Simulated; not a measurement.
# ErRh, PBE: a self-consistent calculation at fixed positions

Program: an electronic-structure code (development build), plane waves with its own PAW datasets. The cell matches entry 1524190 of the Crystallography Open Database, at 1.017 times its volume per atom.

## Input

Lengths are in Å, energies in eV and positions fractional. Keys for the starting density, mixing and convergence are left out.

```yaml
crystal:
  lattice:
    - [3.37956289, 0.0, 0.0]
    - [0.0, 3.37956289, 0.0]
    - [0.0, 0.0, 3.37956289]
  atoms:
    - { symbol: Er, position: [0.0, 0.0, 0.0] }
    - { symbol: Rh, position: [0.5, 0.5, 0.5] }
kpoints:
  mp_grid: { grid: [5, 5, 5], shift: [0.5, 0.5, 0.5] }
magnetization:
  spin_polarized: true
scf:
  occupations: { method: gaussian, width: 0.0323 }
hamiltonian:
  pseudopotentials: { kind: paw }
  xc: pbe
basis:
  ecutwfc: 420
```

## Result

- Free energy: -18491.4161 eV per cell, -9245.7080 eV per atom (its zero depends on the PAW datasets)
- Energy extrapolated to zero smearing: -18491.4150 eV per cell
- Valence electrons: 39
- k-points at the start of the run: 63 (the crystal's symmetry wasn't imposed)
- Spin: collinear
- Total spin moment of the cell: about 2.6 μB

Electrons near each atom are the smooth valence density's integral over a sphere (radii in Å: Er 1.40, Rh 1.40). The spheres may overlap, only waves up to 11 Å⁻¹ are summed, and the values aren't ionic charges. The spin moments are the program's own, from other spheres that don't overlap.

| Atom | Electrons | Spin moment, μB |
|---|---|---|
| Er 1 | 20.10 | 2.64 |
| Rh 2 | 16.23 | 0.01 |

Long-wave Fourier components of the smooth valence density, as its integral over the cell times exp(-iG·r), in electrons:

| h k l | d, Å | Re | Im |
|---|---|---|---|
| 0 0 1 | 3.380 | 3.78 | 0.00 |
| 0 1 0 | 3.380 | 3.78 | 0.00 |
| 1 0 0 | 3.380 | 3.78 | 0.00 |
| 0 1 1 | 2.390 | 20.7 | 0.00 |
| 0 1 -1 | 2.390 | 20.7 | 0.00 |
| 1 0 1 | 2.390 | 20.7 | 0.00 |
| 1 0 -1 | 2.390 | 20.7 | 0.00 |
| 1 1 0 | 2.390 | 20.7 | 0.00 |
| 1 -1 0 | 2.390 | 20.7 | 0.00 |
| 1 1 1 | 1.951 | 3.53 | 0.00 |
| 1 1 -1 | 1.951 | 3.53 | 0.00 |
| 1 -1 1 | 1.951 | 3.53 | 0.00 |
| 1 -1 -1 | 1.951 | 3.53 | 0.00 |
| 0 0 2 | 1.690 | 13.0 | 0.00 |

This state isn't known to be the ground state. An open f shell has many self-consistent states, and a run often ends in a higher one.
